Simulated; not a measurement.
# Ca4Ga4Pt4, PBE: a self-consistent calculation at fixed positions

Program: an electronic-structure code (development build), plane waves with its own PAW datasets. The cell is a slab in vacuum. It was generated, and needn't be a real material.

## Input

Lengths are in Å, energies in eV and positions fractional. Keys for the starting density, mixing and convergence are left out.

```yaml
crystal:
  lattice:
    - [7.605274, 0.0, 0.0]
    - [0.089041, -4.337614, 0.0]
    - [0.0, 0.0, 23.5386274]
  atoms:
    - { symbol: Ca, position: [0.683728, 0.236551, 0.42589474] }
    - { symbol: Ca, position: [0.180338, 0.738341, 0.57363807] }
    - { symbol: Ca, position: [0.788686, 0.267066, 0.5816809] }
    - { symbol: Ca, position: [0.303669, 0.761154, 0.41524595] }
    - { symbol: Ga, position: [0.051071, 0.238993, 0.47760734] }
    - { symbol: Ga, position: [0.565644, 0.756583, 0.52813149] }
    - { symbol: Ga, position: [0.387068, 0.25329, 0.62734089] }
    - { symbol: Ga, position: [0.925748, 0.723516, 0.36435388] }
    - { symbol: Pt, position: [0.38874, 0.253561, 0.51816994] }
    - { symbol: Pt, position: [0.884959, 0.752009, 0.48325384] }
    - { symbol: Pt, position: [0.100393, 0.266422, 0.36110857] }
    - { symbol: Pt, position: [0.575024, 0.755172, 0.63889143] }
kpoints:
  mp_grid: { grid: [3, 4, 1], shift: [0.5, 0.5, 0.0] }
magnetization:
  spin_polarized: false
scf:
  occupations: { method: fermi_dirac, width: 0.0217 }
  lower_state_search: "off"
hamiltonian:
  pseudopotentials: { kind: paw }
  xc: pbe
efield:
  axis: 3
  dipole_correction: true
  amplitude: 0.299
basis:
  ecutwfc: 420
```

## Result

- Free energy: -72497.0170 eV per cell, -6041.4181 eV per atom (its zero depends on the PAW datasets)
- Energy extrapolated to zero smearing: -72497.0082 eV per cell
- Valence electrons: 164
- k-points at the start of the run: 6
- Spin: not polarised

Electrons near each atom are the smooth valence density's integral over a sphere (radii in Å: Ca 1.40, Ga 1.40, Pt 1.40). The spheres may overlap, only waves up to 11 Å⁻¹ are summed, and the values aren't ionic charges.

| Atom | Electrons |
|---|---|
| Ca 1 | 8.46 |
| Ca 2 | 8.50 |
| Ca 3 | 8.46 |
| Ca 4 | 8.46 |
| Ga 5 | 12.15 |
| Ga 6 | 12.19 |
| Ga 7 | 12.01 |
| Ga 8 | 12.02 |
| Pt 9 | 17.06 |
| Pt 10 | 17.06 |
| Pt 11 | 16.94 |
| Pt 12 | 16.92 |

Long-wave Fourier components of the smooth valence density, as the integral over the cell of the density times exp(-iG·r), in electrons:

| h k l | d, Å | Re | Im |
|---|---|---|---|
| 0 0 1 | 23.539 | -136 | -0.13 |
| 0 0 2 | 11.769 | 70.6 | -0.98 |
| 0 0 3 | 7.846 | -8.61 | 3.11 |
| 1 0 0 | 7.604 | -0.22 | -3.08 |
| 1 0 1 | 7.236 | -3.32 | -35.1 |
| 1 0 -1 | 7.236 | 4.22 | 38.5 |
| 1 0 2 | 6.387 | 2.70 | 50.4 |
| 1 0 -2 | 6.387 | -4.07 | -47.3 |
| 0 0 4 | 5.885 | -17.6 | -4.68 |
| 1 0 3 | 5.460 | 1.63 | -35.4 |
| 1 0 -3 | 5.460 | -1.46 | 26.4 |
| 0 0 5 | 4.708 | 4.67 | 4.28 |
| 1 0 4 | 4.654 | -5.84 | 5.69 |
| 1 0 -4 | 4.654 | 9.07 | 4.97 |

This state isn't known to be the ground state.
